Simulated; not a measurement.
# Sb2FeDy6, PBE: a self-consistent calculation at fixed positions

Program: an electronic-structure code (development build), plane waves with its own PAW datasets. The cell matches entry 1531857 of the Crystallography Open Database, at 1.035 times its volume per atom.

## Input

Lengths are in Å, energies in eV and positions fractional. Keys for the starting density, mixing and convergence are left out.

```yaml
crystal:
  lattice:
    - [4.115943, 7.129018, 0.0]
    - [-4.115943, 7.129018, 0.0]
    - [0.0, 0.0, 4.198889]
  atoms:
    - { symbol: Sb, position: [0.3333, 0.3334, 0.0] }
    - { symbol: Sb, position: [0.6667, 0.6666, 0.0] }
    - { symbol: Fe, position: [0.0, 0.0, 0.5] }
    - { symbol: Dy, position: [0.599, 0.401, 0.5] }
    - { symbol: Dy, position: [0.401, 0.0, 0.5] }
    - { symbol: Dy, position: [0.0, 0.599, 0.5] }
    - { symbol: Dy, position: [0.24, 0.76, 0.0] }
    - { symbol: Dy, position: [0.76, 0.0, 0.0] }
    - { symbol: Dy, position: [0.0, 0.24, 0.0] }
kpoints:
  mp_grid: { grid: [3, 3, 4], shift: [0.0, 0.0, 0.5] }
magnetization:
  spin_polarized: false
scf:
  occupations: { method: fermi_dirac }
  lower_state_search: "off"
hamiltonian:
  pseudopotentials: { kind: paw }
  xc: pbe
basis:
  ecutwfc: 420
```

## Result

- Free energy: -81065.5113 eV per cell, -9007.2790 eV per atom (its zero depends on the PAW datasets)
- Energy extrapolated to zero smearing: -81063.2475 eV per cell
- Valence electrons: 166
- k-points at the start of the run: 8
- Spin: not polarised

Electrons near each atom are the smooth valence density's integral over a sphere (radii in Å: Sb 1.40, Fe 1.40, Dy 1.40). The spheres may overlap, only waves up to 11 Å⁻¹ are summed, and the values aren't ionic charges.

| Atom | Electrons |
|---|---|
| Sb 1 | 13.27 |
| Sb 2 | 13.27 |
| Fe 3 | 15.54 |
| Dy 4 | 17.88 |
| Dy 5 | 17.88 |
| Dy 6 | 17.88 |
| Dy 7 | 17.96 |
| Dy 8 | 17.96 |
| Dy 9 | 17.96 |

Long-wave Fourier components of the smooth valence density, as its integral over the cell times exp(-iG·r), in electrons:

| h k l | d, Å | Re | Im |
|---|---|---|---|
| 0 1 0 | 7.129 | 10.7 | 0.00 |
| 1 1 0 | 7.129 | 10.7 | 0.00 |
| 1 0 0 | 7.129 | 10.7 | 0.00 |
| 0 0 1 | 4.199 | 9.06 | 0.00 |
| 1 2 0 | 4.116 | 2.60 | -3.69 |
| 1 -1 0 | 4.116 | 2.60 | -3.69 |
| 2 1 0 | 4.116 | 2.60 | 3.69 |
| 0 1 1 | 3.618 | 2.01 | 0.00 |
| 0 1 -1 | 3.618 | 2.01 | 0.00 |
| 1 0 1 | 3.618 | 2.02 | 0.00 |
| 1 0 -1 | 3.618 | 2.02 | 0.00 |
| 1 1 1 | 3.618 | 2.02 | 0.00 |
| 1 1 -1 | 3.618 | 2.02 | 0.00 |
| 0 2 0 | 3.564 | 11.7 | 0.00 |

This state isn't known to be the ground state.
